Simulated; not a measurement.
# Yb2Fe4, PBE: a self-consistent calculation at fixed positions

Program: an electronic-structure code (development build), plane waves with its own PAW datasets. The cell matches entry 1523366 of the Crystallography Open Database, at 1.044 times its volume per atom.

## Input

Lengths are in Å, energies in eV and positions fractional. Keys for the starting density, mixing and convergence are left out.

```yaml
crystal:
  lattice:
    - [0.0, 3.672038, 3.672038]
    - [3.672038, 0.0, 3.672038]
    - [3.672038, 3.672038, 0.0]
  atoms:
    - { symbol: Yb, position: [0.0, 0.0, 0.0] }
    - { symbol: Yb, position: [0.25, 0.25, 0.25] }
    - { symbol: Fe, position: [0.625, 0.625, 0.625] }
    - { symbol: Fe, position: [0.125, 0.625, 0.625] }
    - { symbol: Fe, position: [0.625, 0.625, 0.125] }
    - { symbol: Fe, position: [0.625, 0.125, 0.625] }
kpoints:
  mp_grid: { grid: [4, 4, 4], shift: [0.0, 0.0, 0.0] }
magnetization:
  spin_polarized: false
scf:
  occupations: { method: fermi_dirac }
  lower_state_search: "off"
hamiltonian:
  pseudopotentials: { kind: paw }
  xc: pbe
basis:
  ecutwfc: 420
```

## Result

- Free energy: -45510.3942 eV per cell, -7585.0657 eV per atom (its zero depends on the PAW datasets)
- Energy extrapolated to zero smearing: -45510.0654 eV per cell
- Valence electrons: 112
- k-points at the start of the run: 8
- Spin: not polarised

Electrons near each atom are the smooth valence density's integral over a sphere (radii in Å: Yb 1.40, Fe 1.40). The spheres may overlap, only waves up to 11 Å⁻¹ are summed, and the values aren't ionic charges.

| Atom | Electrons |
|---|---|
| Yb 1 | 22.17 |
| Yb 2 | 22.17 |
| Fe 3 | 15.66 |
| Fe 4 | 15.66 |
| Fe 5 | 15.66 |
| Fe 6 | 15.66 |

Long-wave Fourier components of the smooth valence density, as its integral over the cell times exp(-iG·r), in electrons:

| h k l | d, Å | Re | Im |
|---|---|---|---|
| 0 0 1 | 4.240 | 0.46 | -0.46 |
| 0 1 0 | 4.240 | 0.46 | -0.46 |
| 1 0 0 | 4.240 | 0.46 | -0.46 |
| 1 1 1 | 4.240 | 0.46 | 0.46 |
| 0 1 -1 | 2.596 | 29.8 | 0.00 |
| 1 0 -1 | 2.596 | 29.8 | 0.00 |
| 1 1 2 | 2.596 | 29.8 | 0.00 |
| 1 2 1 | 2.596 | 29.8 | 0.00 |
| 1 -1 0 | 2.596 | 29.8 | 0.00 |
| 2 1 1 | 2.596 | 29.8 | 0.00 |
| 1 2 2 | 2.214 | 26.1 | -26.1 |
| 1 -1 1 | 2.214 | 26.1 | -26.1 |
| 1 -1 -1 | 2.214 | 26.1 | 26.1 |
| 2 1 2 | 2.214 | 26.1 | -26.1 |

This state isn't known to be the ground state.
